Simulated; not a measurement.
# FeS4Ag2Sn, PBE with spin-orbit coupling: a self-consistent calculation at fixed positions

Program: an electronic-structure code (development build), plane waves with its own PAW datasets. The cell is a crystal's, with a point defect. It was generated, and needn't be a real material.

## Input

Lengths are in Å, energies in eV and positions fractional. Keys for the starting density, mixing and convergence are left out.

```yaml
crystal:
  lattice:
    - [0.003917, 5.788953, 0.004469]
    - [5.794819, 0.003917, -0.003935]
    - [2.903124, 2.892168, -5.528031]
  atoms:
    - { symbol: Fe, position: [0.984107, 0.994338, 0.998], spin: 4, spin_axis: [0.42189, 0.4203, -0.80334] }
    - { symbol: S, position: [0.45187, 0.514716, 0.050692] }
    - { symbol: Ag, position: [0.255393, 0.741711, 0.481137] }
    - { symbol: Ag, position: [0.728811, 0.270604, 0.477124] }
    - { symbol: S, position: [0.31755, 0.385815, 0.779209] }
    - { symbol: S, position: [0.610599, 0.169182, 0.275339] }
    - { symbol: Sn, position: [0.86441, 0.868643, 0.697619] }
    - { symbol: S, position: [0.148438, 0.601079, 0.286366] }
kpoints:
  mp_grid: { grid: [4, 4, 3], shift: [0.5, 0.5, 0.0] }
magnetization:
  noncollinear: true
  spin_orbit: true
scf:
  occupations: { method: fermi_dirac }
hamiltonian:
  pseudopotentials: { kind: paw_fr }
  xc: pbe
total_charge: 1
basis:
  ecutwfc: 420
```

## Result

- Free energy: -29304.4877 eV per cell, -3663.0610 eV per atom (its zero depends on the PAW datasets)
- Energy extrapolated to zero smearing: -29304.4030 eV per cell
- Valence electrons: 91
- k-points at the start of the run: 48
- Spin: spinor wavefunctions
- Total spin moment of the cell: about (2.9, 1.7, 0.0) μB

Electrons near each atom are the smooth valence density's integral over a sphere (radii in Å: Fe 1.40, S 1.32, Ag 1.40, Sn 1.40). The spheres may overlap, only waves up to 11 Å⁻¹ are summed, and the values aren't ionic charges. The spin moments are the program's own, under a smooth weight round each atom that overlaps its neighbours', so an atom can show some of a neighbour's spin and they needn't add up to the total.

| Atom | Electrons | Spin moment (x, y, z), μB |
|---|---|---|
| Fe 1 | 14.86 | 2.72, 1.56, 0.00 |
| S 2 | 5.29 | -0.03, -0.02, 0.00 |
| Ag 3 | 18.43 | -0.01, -0.01, 0.00 |
| Ag 4 | 18.37 | 0.00, 0.00, 0.00 |
| S 5 | 5.18 | 0.05, 0.03, 0.00 |
| S 6 | 5.47 | 0.02, 0.01, 0.00 |
| Sn 7 | 12.27 | -0.04, -0.03, 0.00 |
| S 8 | 5.62 | 0.00, 0.00, 0.00 |

Long-wave Fourier components of the smooth valence density, as its integral over the cell times exp(-iG·r), in electrons:

| h k l | d, Å | Re | Im |
|---|---|---|---|
| 0 0 1 | 5.528 | -19.0 | 0.85 |
| 0 1 1 | 5.136 | 3.55 | 4.65 |
| 1 0 0 | 5.132 | 11.7 | 3.46 |
| 0 1 0 | 5.130 | 9.42 | 4.87 |
| 1 0 1 | 5.125 | 5.14 | 5.06 |
| 1 1 1 | 4.098 | -18.9 | -9.61 |
| 1 -1 0 | 4.093 | -6.70 | 1.30 |
| 1 -1 -1 | 3.293 | 40.9 | -15.0 |
| 1 1 0 | 3.292 | 40.0 | 20.0 |
| 1 1 2 | 3.292 | 43.1 | -6.56 |
| 1 -1 1 | 3.286 | 37.4 | 23.5 |
| 0 1 2 | 3.112 | 10.5 | -4.97 |
| 1 0 -1 | 3.111 | 13.0 | -7.56 |
| 0 1 -1 | 3.108 | 14.5 | -7.27 |

This state isn't known to be the ground state.
